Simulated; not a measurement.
# Te2AsAg, a composed functional: a self-consistent calculation at fixed positions

Program: an electronic-structure code (development build), plane waves with its own PAW datasets. The cell is a known structure type with other elements put in, then strained and with its atoms displaced. It was generated, and needn't be a real material.

## Input

Lengths are in Å, energies in eV and positions fractional. Keys for the starting density, mixing and convergence are left out.

```yaml
crystal:
  lattice:
    - [4.271542, -0.047225, -0.004752]
    - [-0.047225, 4.171863, -0.047627]
    - [-0.00672, -0.067355, 5.907492]
  atoms:
    - { symbol: Te, position: [0.914127, 0.999556, 0.010925] }
    - { symbol: Te, position: [0.500718, 0.597243, 0.461854] }
    - { symbol: As, position: [0.006516, 0.026837, 0.525731] }
    - { symbol: Ag, position: [0.442908, 0.554032, 0.997268] }
kpoints:
  mp_grid: { grid: [4, 4, 3], shift: [0.0, 0.0, 0.0] }
magnetization:
  spin_polarized: false
scf:
  occupations: { method: fermi_dirac }
  lower_state_search: "off"
hamiltonian:
  pseudopotentials: { kind: paw }
  xc: { exchange: r2scan, correlation: pbe }
basis:
  ecutwfc: 500
```

## Result

- Free energy: -26455.7569 eV per cell, -6613.9392 eV per atom (its zero depends on the PAW datasets)
- Energy extrapolated to zero smearing: -26455.7251 eV per cell
- Valence electrons: 66
- k-points at the start of the run: 26
- Spin: not polarised

Electrons near each atom are the smooth valence density's integral over a sphere (radii in Å: Te 1.40, As 1.40, Ag 1.40). The spheres may overlap, only waves up to 11 Å⁻¹ are summed, and the values aren't ionic charges.

| Atom | Electrons |
|---|---|
| Te 1 | 14.06 |
| Te 2 | 14.03 |
| As 3 | 13.76 |
| Ag 4 | 18.01 |

Long-wave Fourier components of the smooth valence density, as the integral over the cell of the density times exp(-iG·r), in electrons:

| h k l | d, Å | Re | Im |
|---|---|---|---|
| 0 0 1 | 5.906 | 4.28 | -1.74 |
| 1 0 0 | 4.271 | -4.05 | 0.32 |
| 0 1 0 | 4.170 | -0.52 | 9.83 |
| 1 0 -1 | 3.465 | -5.03 | -2.47 |
| 1 0 1 | 3.457 | -4.03 | 4.31 |
| 0 1 -1 | 3.444 | -6.44 | -2.17 |
| 0 1 1 | 3.371 | -3.20 | 3.43 |
| 1 -1 0 | 3.018 | 35.4 | 19.6 |
| 0 0 2 | 2.953 | 39.2 | 0.20 |
| 1 1 0 | 2.951 | 37.6 | -2.46 |
| 1 -1 1 | 2.703 | 1.44 | 5.39 |
| 1 -1 -1 | 2.671 | -0.87 | 6.39 |
| 1 1 -1 | 2.659 | 3.71 | 11.5 |
| 1 1 1 | 2.621 | 2.52 | 10.4 |

This state isn't known to be the ground state.
